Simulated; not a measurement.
# NiMn, PBE: a self-consistent calculation at fixed positions

Program: an electronic-structure code (development build), plane waves with its own PAW datasets. The cell is a known structure type with other elements put in, at an estimated volume. It was generated, and needn't be a real material.

## Input

Lengths are in Å, energies in eV and positions fractional. Keys for the starting density, mixing and convergence are left out.

```yaml
crystal:
  lattice:
    - [2.61600372, 0.0, 0.0]
    - [-1.30800186, 2.26552568, 0.0]
    - [0.0, 0.0, 4.23792603]
  atoms:
    - { symbol: Ni, position: [0.333333333, 0.666666667, 0.25], spin: 1.14, spin_axis: [0.0, 0.0, 1.0] }
    - { symbol: Mn, position: [0.666666667, 0.333333333, 0.75], spin: 2.57, spin_axis: [0.86603, 0.0, -0.5] }
kpoints:
  mp_grid: { grid: [8, 8, 4], shift: [0.0, 0.0, 0.0] }
magnetization:
  noncollinear: true
  spin_orbit: false
scf:
  occupations: { method: methfessel_paxton, width: 0.0974 }
hamiltonian:
  pseudopotentials: { kind: paw }
  xc: pbe
basis:
  ecutwfc: 420
```

## Result

The moments were held by a constraint that the input above leaves out: spin_locking {"lock_directions": true}.

- Free energy: -9738.0747 eV per cell, -4869.0373 eV per atom (its zero depends on the PAW datasets)
- Energy extrapolated to zero smearing: -9738.0747 eV per cell
- Valence electrons: 33
- k-points at the start of the run: 30
- Spin: spinor wavefunctions
- Total spin moment of the cell: about (1.6, 0.0, -0.9) μB

Electrons near each atom are the smooth valence density's integral over a sphere (radii in Å: Ni 1.38, Mn 1.40). The spheres may overlap, only waves up to 11 Å⁻¹ are summed, and the values aren't ionic charges. The spin moments are the program's own, under a smooth weight round each atom that overlaps its neighbours', so an atom can show some of a neighbour's spin and they needn't add up to the total.

| Atom | Electrons | Spin moment (x, y, z), μB |
|---|---|---|
| Ni 1 | 17.72 | 0.03, 0.00, -0.02 |
| Mn 2 | 14.66 | 1.46, 0.00, -0.84 |

Long-wave Fourier components of the smooth valence density, as the integral over the cell of the density times exp(-iG·r), in electrons:

| h k l | d, Å | Re | Im |
|---|---|---|---|
| 0 0 1 | 4.238 | 0.00 | -3.18 |
| 0 1 0 | 2.265 | -9.92 | 2.70 |
| 1 0 0 | 2.265 | -9.92 | -2.70 |
| 1 -1 0 | 2.265 | -9.92 | 2.70 |
| 0 0 2 | 2.119 | -18.8 | 0.00 |
| 0 1 1 | 1.998 | 15.5 | 1.50 |
| 0 1 -1 | 1.998 | -15.5 | -1.50 |
| 1 0 1 | 1.998 | -15.5 | 1.50 |
| 1 0 -1 | 1.998 | 15.5 | -1.50 |
| 1 -1 1 | 1.998 | 15.5 | 1.50 |
| 1 -1 -1 | 1.998 | -15.5 | -1.50 |
| 0 1 2 | 1.548 | 6.80 | -2.29 |
| 0 1 -2 | 1.548 | 6.80 | -2.29 |
| 1 0 2 | 1.548 | 6.80 | 2.29 |
